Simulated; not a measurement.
# Ir4Au2, PBE with spin-orbit coupling: a self-consistent calculation at fixed positions

Program: an electronic-structure code (development build), plane waves with its own PAW datasets. The cell is a known structure type with other elements put in, then strained and with its atoms displaced. It was generated, and needn't be a real material.

## Input

Lengths are in Å, energies in eV and positions fractional. Keys for the starting density, mixing and convergence are left out.

```yaml
crystal:
  lattice:
    - [0.021335, 3.62658, 3.612261]
    - [3.747419, -0.000437, 3.634033]
    - [3.685511, 3.586444, 0.061471]
  atoms:
    - { symbol: Ir, position: [0.639044, 0.624248, 0.621588], spin: 1, spin_axis: [0.71662, 0.69736, 0.01195] }
    - { symbol: Ir, position: [0.115297, 0.633749, 0.623045], spin: 1, spin_axis: [0.71662, 0.69736, 0.01195] }
    - { symbol: Ir, position: [0.616351, 0.629755, 0.128827], spin: 1, spin_axis: [0.71662, 0.69736, 0.01195] }
    - { symbol: Ir, position: [0.628415, 0.121003, 0.6172], spin: 1, spin_axis: [0.71662, 0.69736, 0.01195] }
    - { symbol: Au, position: [0.008245, 0.99773, 0.013389] }
    - { symbol: Au, position: [0.253844, 0.246262, 0.253561] }
kpoints:
  mp_grid: { grid: [4, 4, 4], shift: [0.0, 0.5, 0.0] }
magnetization:
  noncollinear: true
  spin_orbit: true
scf:
  occupations: { method: fermi_dirac }
hamiltonian:
  pseudopotentials: { kind: paw_fr }
  xc: pbe
basis:
  ecutwfc: 420
```

## Result

- Free energy: -74238.5177 eV per cell, -12373.0863 eV per atom (its zero depends on the PAW datasets)
- Energy extrapolated to zero smearing: -74238.3869 eV per cell
- Valence electrons: 106
- k-points at the start of the run: 64
- Spin: spinor wavefunctions, with every site's spin moment under 0.01 μB

Electrons near each atom are the smooth valence density's integral over a sphere (radii in Å: Ir 1.40, Au 1.40). The spheres may overlap, only waves up to 11 Å⁻¹ are summed, and the values aren't ionic charges.

| Atom | Electrons |
|---|---|
| Ir 1 | 16.21 |
| Ir 2 | 16.25 |
| Ir 3 | 16.26 |
| Ir 4 | 16.22 |
| Au 5 | 17.77 |
| Au 6 | 17.75 |

Long-wave Fourier components of the smooth valence density, as its integral over the cell times exp(-iG·r), in electrons:

| h k l | d, Å | Re | Im |
|---|---|---|---|
| 1 1 1 | 4.228 | -1.92 | -6.35 |
| 0 1 0 | 4.227 | -2.03 | 4.49 |
| 1 0 0 | 4.195 | -2.63 | 3.60 |
| 0 0 1 | 4.133 | -4.62 | 1.12 |
| 0 1 1 | 3.705 | -0.48 | -1.00 |
| 1 0 1 | 3.606 | -1.77 | -1.21 |
| 1 1 0 | 3.591 | -0.81 | -0.44 |
| 1 2 1 | 2.609 | 20.2 | -1.81 |
| 1 -1 0 | 2.599 | 20.2 | -1.82 |
| 1 1 2 | 2.570 | 19.7 | -0.84 |
| 2 1 1 | 2.559 | 19.8 | -0.90 |
| 1 0 -1 | 2.550 | 19.7 | -2.26 |
| 0 1 -1 | 2.531 | 19.5 | 0.95 |
| 0 2 1 | 2.241 | 17.3 | 18.2 |

This state isn't known to be the ground state.
